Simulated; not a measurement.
# SnHfPd, PBE +U with spin-orbit coupling: a self-consistent calculation at fixed positions

Program: an electronic-structure code (development build), plane waves with its own PAW datasets. The cell is strained, with displaced atoms. It was generated, and needn't be a real material.

## Input

Lengths are in Å, energies in eV and positions fractional. Keys for the starting density, mixing and convergence are left out.

```yaml
crystal:
  lattice:
    - [0.083974, 3.173768, 3.243249]
    - [3.251394, 0.116309, 3.210915]
    - [3.342787, 3.232826, 0.024916]
  atoms:
    - { symbol: Sn, position: [0.456598, 0.548254, 0.469754] }
    - { symbol: Hf, position: [0.042203, 0.070743, 0.929948] }
    - { symbol: Pd, position: [0.182832, 0.200136, 0.302108] }
kpoints:
  mp_grid: { grid: [5, 5, 5], shift: [0.0, 0.5, 0.0] }
magnetization:
  noncollinear: true
  spin_orbit: true
scf:
  occupations: { method: fermi_dirac, width: 0.0115 }
hamiltonian:
  pseudopotentials: { kind: paw_fr }
  xc: pbe
  hubbard:
    projectors: all-electron-ortho-atomic
    sites: [{ species: Hf, l: d, u: 6.26, j: 0.35 }]
    double_counting: amf
basis:
  ecutwfc: 420
```

## Result

- Free energy: -28741.5764 eV per cell, -9580.5255 eV per atom (its zero depends on the PAW datasets)
- Energy extrapolated to zero smearing: -28741.5762 eV per cell
- Valence electrons: 58
- k-points at the start of the run: 63
- Spin: spinor wavefunctions, with every site's spin moment under 0.01 μB

Electrons near each atom are the smooth valence density's integral over a sphere (radii in Å: Sn 1.40, Hf 1.40, Pd 1.40). The spheres may overlap, only waves up to 11 Å⁻¹ are summed, and the values aren't ionic charges.

| Atom | Electrons |
|---|---|
| Sn 1 | 12.55 |
| Hf 2 | 24.02 |
| Pd 3 | 17.76 |

Eigenvalues of the Hubbard occupation matrices (spin and orbital together):

- Hf 2 5d: 0.17 0.17 0.21 0.21 0.28 0.28 0.37 0.37 0.48 0.48

Long-wave Fourier components of the smooth valence density, as the integral over the cell of the density times exp(-iG·r), in electrons:

| h k l | d, Å | Re | Im |
|---|---|---|---|
| 1 1 1 | 3.787 | 3.97 | 5.62 |
| 0 0 1 | 3.746 | 3.86 | -6.22 |
| 1 0 0 | 3.656 | 15.1 | -19.8 |
| 0 1 0 | 3.606 | 12.5 | -18.1 |
| 0 1 1 | 3.251 | 14.6 | -0.89 |
| 1 1 0 | 3.214 | 13.3 | -20.3 |
| 1 0 1 | 3.141 | 13.1 | 5.76 |
| 1 1 2 | 2.324 | 28.8 | 5.25 |
| 1 0 -1 | 2.289 | 23.2 | -2.54 |
| 1 2 1 | 2.282 | 23.2 | -4.18 |
| 2 1 1 | 2.267 | 23.3 | 1.94 |
| 0 1 -1 | 2.227 | 20.6 | -8.21 |
| 1 -1 0 | 2.200 | 26.7 | 6.53 |
| 1 2 2 | 1.985 | 9.24 | -10.2 |

A later search on this cell and these settings reached a lower state, so the state above isn't the ground state.
